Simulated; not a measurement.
# Al3Tm2Ge2, PBE: a self-consistent calculation at fixed positions

Program: an electronic-structure code (development build), plane waves with its own PAW datasets. The cell is a known structure type with other elements put in, then strained and with its atoms displaced. It was generated, and needn't be a real material.

## Input

Lengths are in Å, energies in eV and positions fractional. Keys for the starting density, mixing and convergence are left out.

```yaml
crystal:
  lattice:
    - [-0.037219, 3.946549, 0.006212]
    - [5.009842, -2.019921, -0.102587]
    - [1.30938, -0.021031, -6.479214]
  atoms:
    - { symbol: Al, position: [0.015735, 0.990768, 0.950156] }
    - { symbol: Tm, position: [0.648919, 0.252341, 0.689644] }
    - { symbol: Tm, position: [0.407966, 0.730232, 0.35748] }
    - { symbol: Al, position: [0.257127, 0.564145, 0.88039] }
    - { symbol: Al, position: [0.671546, 0.400557, 0.104451] }
    - { symbol: Ge, position: [0.126034, 0.256166, 0.38259] }
    - { symbol: Ge, position: [0.908199, 0.748558, 0.678617] }
kpoints:
  mp_grid: { grid: [5, 4, 3], shift: [0.0, 0.5, 0.5] }
magnetization:
  spin_polarized: false
scf:
  occupations: { method: fermi_dirac }
  lower_state_search: "off"
hamiltonian:
  pseudopotentials: { kind: paw }
  xc: pbe
basis:
  ecutwfc: 420
```

## Result

- Free energy: -36025.0642 eV per cell, -5146.4377 eV per atom (its zero depends on the PAW datasets)
- Energy extrapolated to zero smearing: -36024.7340 eV per cell
- Valence electrons: 83
- k-points at the start of the run: 30
- Spin: not polarised

Electrons near each atom are the smooth valence density's integral over a sphere (radii in Å: Al 1.40, Tm 1.40, Ge 1.40). The spheres may overlap, only waves up to 11 Å⁻¹ are summed, and the values aren't ionic charges.

| Atom | Electrons |
|---|---|
| Al 1 | 2.21 |
| Tm 2 | 21.26 |
| Tm 3 | 21.11 |
| Al 4 | 2.46 |
| Al 5 | 2.24 |
| Ge 6 | 13.22 |
| Ge 7 | 13.48 |

Long-wave Fourier components of the smooth valence density, as its integral over the cell times exp(-iG·r), in electrons:

| h k l | d, Å | Re | Im |
|---|---|---|---|
| 0 0 1 | 6.452 | -30.4 | 6.86 |
| 0 1 0 | 4.872 | -4.59 | -0.43 |
| 0 1 1 | 4.372 | 14.5 | 0.65 |
| 1 -1 0 | 3.680 | -7.95 | 3.72 |
| 1 0 0 | 3.635 | -7.91 | 2.51 |
| 0 1 -1 | 3.536 | -10.6 | -2.96 |
| 1 -1 -1 | 3.320 | -30.7 | -1.34 |
| 1 0 1 | 3.279 | -24.8 | 8.64 |
| 0 0 2 | 3.226 | -20.1 | 7.36 |
| 1 -1 1 | 3.087 | 34.1 | -13.4 |
| 1 0 -1 | 3.065 | 31.1 | -1.30 |
| 0 1 2 | 3.008 | -8.45 | -0.83 |
| 1 -1 -2 | 2.534 | 37.9 | 4.62 |
| 1 -2 0 | 2.530 | 8.37 | -5.50 |

This state isn't known to be the ground state.
